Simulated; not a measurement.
# TiGa15N16, PBE: a self-consistent calculation at fixed positions

Program: an electronic-structure code (development build), plane waves with its own PAW datasets. The cell is a crystal's, with a point defect. It was generated, and needn't be a real material.

## Input

Lengths are in Å, energies in eV and positions fractional. Keys for the starting density, mixing and convergence are left out.

```yaml
crystal:
  lattice:
    - [-4.45780207, 4.45780207, 4.45780207]
    - [4.45780207, -4.45780207, 4.45780207]
    - [4.45780207, 4.45780207, -4.45780207]
  atoms:
    - { symbol: Ti, position: [0.0, 0.0, 0.0], spin: -1.66 }
    - { symbol: Ga, position: [0.0, 0.25, 0.75] }
    - { symbol: Ga, position: [0.0, 0.5, 0.5] }
    - { symbol: Ga, position: [0.0, 0.75, 0.25] }
    - { symbol: Ga, position: [0.25, 0.0, 0.75] }
    - { symbol: Ga, position: [0.25, 0.25, 0.5] }
    - { symbol: Ga, position: [0.25, 0.5, 0.25] }
    - { symbol: Ga, position: [0.25, 0.75, 0.0] }
    - { symbol: Ga, position: [0.5, 0.0, 0.5] }
    - { symbol: Ga, position: [0.5, 0.25, 0.25] }
    - { symbol: Ga, position: [0.5, 0.5, 0.0] }
    - { symbol: Ga, position: [0.5, 0.75, 0.75] }
    - { symbol: Ga, position: [0.75, 0.0, 0.25] }
    - { symbol: Ga, position: [0.75, 0.25, 0.0] }
    - { symbol: Ga, position: [0.75, 0.5, 0.75] }
    - { symbol: Ga, position: [0.75, 0.75, 0.5] }
    - { symbol: "N", position: [0.25, 0.25, 0.25] }
    - { symbol: "N", position: [0.25, 0.5, 0.0] }
    - { symbol: "N", position: [0.25, 0.75, 0.75] }
    - { symbol: "N", position: [0.25, 0.0, 0.5] }
    - { symbol: "N", position: [0.5, 0.25, 0.0] }
    - { symbol: "N", position: [0.5, 0.5, 0.75] }
    - { symbol: "N", position: [0.5, 0.75, 0.5] }
    - { symbol: "N", position: [0.5, 0.0, 0.25] }
    - { symbol: "N", position: [0.75, 0.25, 0.75] }
    - { symbol: "N", position: [0.75, 0.5, 0.5] }
    - { symbol: "N", position: [0.75, 0.75, 0.25] }
    - { symbol: "N", position: [0.75, 0.0, 0.0] }
    - { symbol: "N", position: [0.0, 0.25, 0.5] }
    - { symbol: "N", position: [0.0, 0.5, 0.25] }
    - { symbol: "N", position: [0.0, 0.75, 0.0] }
    - { symbol: "N", position: [0.0, 0.0, 0.75] }
kpoints:
  mp_grid: { grid: [3, 3, 3], shift: [0.0, 0.0, 0.0] }
magnetization:
  spin_polarized: true
scf:
  occupations: { method: fermi_dirac, width: 0.0107 }
  lower_state_search: "off"
hamiltonian:
  pseudopotentials: { kind: paw }
  xc: pbe
basis:
  ecutwfc: 420
total_charge: -1
```

## Result

- Free energy: -65389.1009 eV per cell, -2043.4094 eV per atom (its zero depends on the PAW datasets)
- Valence electrons: 288
- Spin: collinear

Electrons near each atom are the smooth valence density's integral over a sphere (radii in Å: Ti 1.40, Ga 1.40, N 1.02). The spheres may overlap, only waves up to 11 Å⁻¹ are summed, and the values aren't ionic charges. The spin moments are the program's own, from other spheres that don't overlap.

| Atom | Electrons | Spin moment, μB |
|---|---|---|
| Ti 1 | 12.19 | -0.48 |
| Ga 2 | 13.19 | 0.00 |
| Ga 3 | 13.22 | 0.00 |
| Ga 4 | 13.19 | 0.00 |
| Ga 5 | 13.19 | 0.00 |
| Ga 6 | 13.19 | 0.00 |
| Ga 7 | 13.19 | 0.00 |
| Ga 8 | 13.19 | 0.00 |
| Ga 9 | 13.22 | 0.00 |
| Ga 10 | 13.19 | 0.00 |
| Ga 11 | 13.22 | 0.00 |
| Ga 12 | 13.19 | 0.00 |
| Ga 13 | 13.19 | 0.00 |
| Ga 14 | 13.19 | 0.00 |
| Ga 15 | 13.19 | 0.00 |
| Ga 16 | 13.19 | 0.00 |
| N 17 | 5.09 | 0.01 |
| N 18 | 5.06 | 0.00 |
| N 19 | 5.06 | 0.00 |
| N 20 | 5.06 | 0.00 |
| N 21 | 5.06 | 0.00 |
| N 22 | 5.06 | 0.00 |
| N 23 | 5.06 | 0.00 |
| N 24 | 5.06 | 0.00 |
| N 25 | 5.06 | 0.00 |
| N 26 | 5.06 | 0.00 |
| N 27 | 5.06 | 0.00 |
| N 28 | 5.09 | 0.01 |
| N 29 | 5.06 | 0.00 |
| N 30 | 5.06 | 0.00 |
| N 31 | 5.09 | 0.01 |
| N 32 | 5.09 | 0.01 |

Long-wave Fourier components of the smooth valence density, as its integral over the cell times exp(-iG·r), in electrons:

| h k l | d, Å | Re | Im |
|---|---|---|---|
| 0 0 1 | 6.304 | -1.23 | 0.00 |
| 0 1 0 | 6.304 | -1.23 | 0.00 |
| 0 1 -1 | 6.304 | -1.23 | 0.00 |
| 1 0 0 | 6.304 | -1.23 | 0.00 |
| 1 0 -1 | 6.304 | -1.23 | 0.00 |
| 1 -1 0 | 6.304 | -1.23 | 0.00 |
| 1 1 -1 | 4.458 | -1.40 | 0.00 |
| 1 -1 1 | 4.458 | -1.40 | 0.00 |
| 1 -1 -1 | 4.458 | -1.40 | 0.00 |
| 0 1 1 | 3.640 | -1.52 | 0.01 |
| 0 1 -2 | 3.640 | -1.52 | 0.01 |
| 0 2 -1 | 3.640 | -1.52 | -0.01 |
| 1 0 1 | 3.640 | -1.52 | 0.01 |
| 1 0 -2 | 3.640 | -1.52 | 0.01 |

This state isn't known to be the ground state.
